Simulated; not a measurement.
# MnI2, a composed functional: a self-consistent calculation at fixed positions

Program: an electronic-structure code (development build), plane waves with its own PAW datasets. The cell is strained, with displaced atoms. It was generated, and needn't be a real material.

## Input

Lengths are in Å, energies in eV and positions fractional. Keys for the starting density, mixing and convergence are left out.

```yaml
crystal:
  lattice:
    - [4.128734, -0.049674, 0.02111]
    - [-2.107386, 3.778757, -0.015015]
    - [0.034609, -0.008443, 7.06707]
  atoms:
    - { symbol: Mn, position: [0.992284, 0.976211, 0.994049], spin: 4.5 }
    - { symbol: I, position: [0.310071, 0.649645, 0.254166], spin: 0.0 }
    - { symbol: I, position: [0.545643, 0.246751, 0.74423], spin: 0.0 }
kpoints:
  mp_grid: { grid: [3, 3, 2], shift: [0, 0, 0] }
magnetization:
  spin_polarized: true
scf:
  occupations: { method: gaussian, width: 0.0142 }
hamiltonian:
  pseudopotentials: { kind: paw }
  xc:
    exchange: pbe
    correlation: pbe
    exx: { coeff: 0.47, omega: 0.257 }
basis:
  ecutwfc: 420
```

## Result

The hybrid ran on the mesh above. Its free energy and density were then corrected to a 5×5×3 mesh, by adding the change that a PBE run showed between the two meshes.

- Free energy: -18944.5761 eV per cell, -6314.8587 eV per atom (its zero depends on the PAW datasets)
- Valence electrons: 49
- k-points at the start of the run: 10
- Spin: collinear
- Total spin moment of the cell: about 5.0 μB

Electrons near each atom are the smooth valence density's integral over a sphere (radii in Å: Mn 1.40, I 1.40). The spheres may overlap, only waves up to 11 Å⁻¹ are summed, and the values aren't ionic charges. The spin moments are the program's own, from other spheres that don't overlap.

| Atom | Electrons | Spin moment, μB |
|---|---|---|
| Mn 1 | 13.59 | 4.63 |
| I 2 | 15.11 | 0.04 |
| I 3 | 15.15 | 0.03 |

Long-wave Fourier components of the smooth valence density, as its integral over the cell times exp(-iG·r), in electrons:

| h k l | d, Å | Re | Im |
|---|---|---|---|
| 0 0 1 | 7.067 | 12.7 | 0.49 |
| 0 1 0 | 3.753 | 4.51 | -0.60 |
| 1 -1 0 | 3.653 | 1.41 | -2.42 |
| 1 0 0 | 3.582 | -4.26 | -7.02 |
| 0 0 2 | 3.533 | -11.9 | 0.61 |
| 0 1 -1 | 3.318 | -8.98 | -5.36 |
| 0 1 1 | 3.312 | 30.6 | 8.85 |
| 1 -1 1 | 3.259 | 30.4 | 1.95 |
| 1 -1 -1 | 3.232 | -8.57 | -3.86 |
| 1 0 1 | 3.205 | -1.92 | -5.32 |
| 1 0 -1 | 3.185 | 23.9 | 6.50 |
| 0 1 -2 | 2.575 | 15.1 | 2.59 |
| 0 1 2 | 2.570 | 13.2 | 3.50 |
| 1 -1 2 | 2.553 | 15.6 | 0.64 |

This state isn't known to be the ground state.
